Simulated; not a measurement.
# AgF10PPdCo2, r2SCAN: a self-consistent calculation at fixed positions

Program: an electronic-structure code (development build), plane waves with its own PAW datasets. The cell is a crystal's, with a point defect. It was generated, and needn't be a real material.

## Input

Lengths are in Å, energies in eV and positions fractional. Keys for the starting density, mixing and convergence are left out.

```yaml
crystal:
  lattice:
    - [4.706466, 3.611886, 0.125767]
    - [4.635936, -3.517547, -0.025021]
    - [3.307823, -0.117408, -7.068291]
  atoms:
    - { symbol: Ag, position: [0.98283, 0.01134, 0.970916] }
    - { symbol: F, position: [0.216798, 0.789512, 0.699514] }
    - { symbol: F, position: [0.198852, 0.786183, 0.30567] }
    - { symbol: F, position: [0.78292, 0.176224, 0.294778] }
    - { symbol: P, position: [0.78352, 0.217236, 0.691798] }
    - { symbol: Pd, position: [0.029065, 0.001734, 0.460671] }
    - { symbol: F, position: [0.269513, 0.278367, 0.895216] }
    - { symbol: F, position: [0.701886, 0.688509, 0.124189] }
    - { symbol: F, position: [0.362388, 0.625989, 0.026647] }
    - { symbol: F, position: [0.690334, 0.32497, 0.019891] }
    - { symbol: Co, position: [0.517701, 0.499769, 0.774203] }
    - { symbol: Co, position: [0.526585, 0.499601, 0.227314] }
    - { symbol: F, position: [0.2392, 0.254193, 0.343588] }
    - { symbol: F, position: [0.747701, 0.736943, 0.645163] }
    - { symbol: F, position: [0.479556, 0.519834, 0.512896] }
kpoints:
  mp_grid: { grid: [3, 4, 3], shift: [0.0, 0.5, 0.0] }
magnetization:
  spin_polarized: false
scf:
  occupations: { method: fermi_dirac }
  lower_state_search: "off"
hamiltonian:
  pseudopotentials: { kind: paw }
  xc: r2scan
basis:
  ecutwfc: 500
```

## Result

- Free energy: -33697.1125 eV per cell, -2246.4742 eV per atom (its zero depends on the PAW datasets)
- Energy extrapolated to zero smearing: -33697.0008 eV per cell
- Valence electrons: 146
- k-points at the start of the run: 18
- Spin: not polarised

Electrons near each atom are the smooth valence density's integral over a sphere (radii in Å: Ag 1.40, F 0.96, P 1.39, Pd 1.40, Co 1.39). The spheres may overlap, only waves up to 11 Å⁻¹ are summed, and the values aren't ionic charges.

| Atom | Electrons |
|---|---|
| Ag 1 | 17.70 |
| F 2 | 6.62 |
| F 3 | 6.70 |
| F 4 | 6.66 |
| P 5 | 4.18 |
| Pd 6 | 17.22 |
| F 7 | 6.63 |
| F 8 | 6.89 |
| F 9 | 6.66 |
| F 10 | 6.66 |
| Co 11 | 16.60 |
| Co 12 | 17.63 |
| F 13 | 6.67 |
| F 14 | 6.65 |
| F 15 | 6.63 |

Long-wave Fourier components of the smooth valence density, as its integral over the cell times exp(-iG·r), in electrons:

| h k l | d, Å | Re | Im |
|---|---|---|---|
| 0 0 1 | 7.099 | 7.08 | -5.76 |
| 1 0 0 | 5.559 | -8.43 | 0.26 |
| 0 1 0 | 5.366 | -10.1 | 1.35 |
| 0 1 1 | 5.053 | -13.2 | -7.04 |
| 1 0 1 | 4.992 | -5.79 | 5.75 |
| 1 1 1 | 4.578 | 1.08 | -3.61 |
| 1 1 0 | 4.250 | 73.1 | -7.17 |
| 1 0 -1 | 3.944 | -7.64 | 7.76 |
| 0 1 -1 | 3.780 | -2.54 | -3.94 |
| 1 -1 0 | 3.562 | 60.4 | -1.64 |
| 0 0 2 | 3.549 | -2.10 | 8.52 |
| 1 1 2 | 3.541 | -3.78 | 8.83 |
| 0 1 2 | 3.465 | 55.9 | 11.2 |
| 1 0 2 | 3.379 | 53.3 | 13.5 |

This state isn't known to be the ground state.
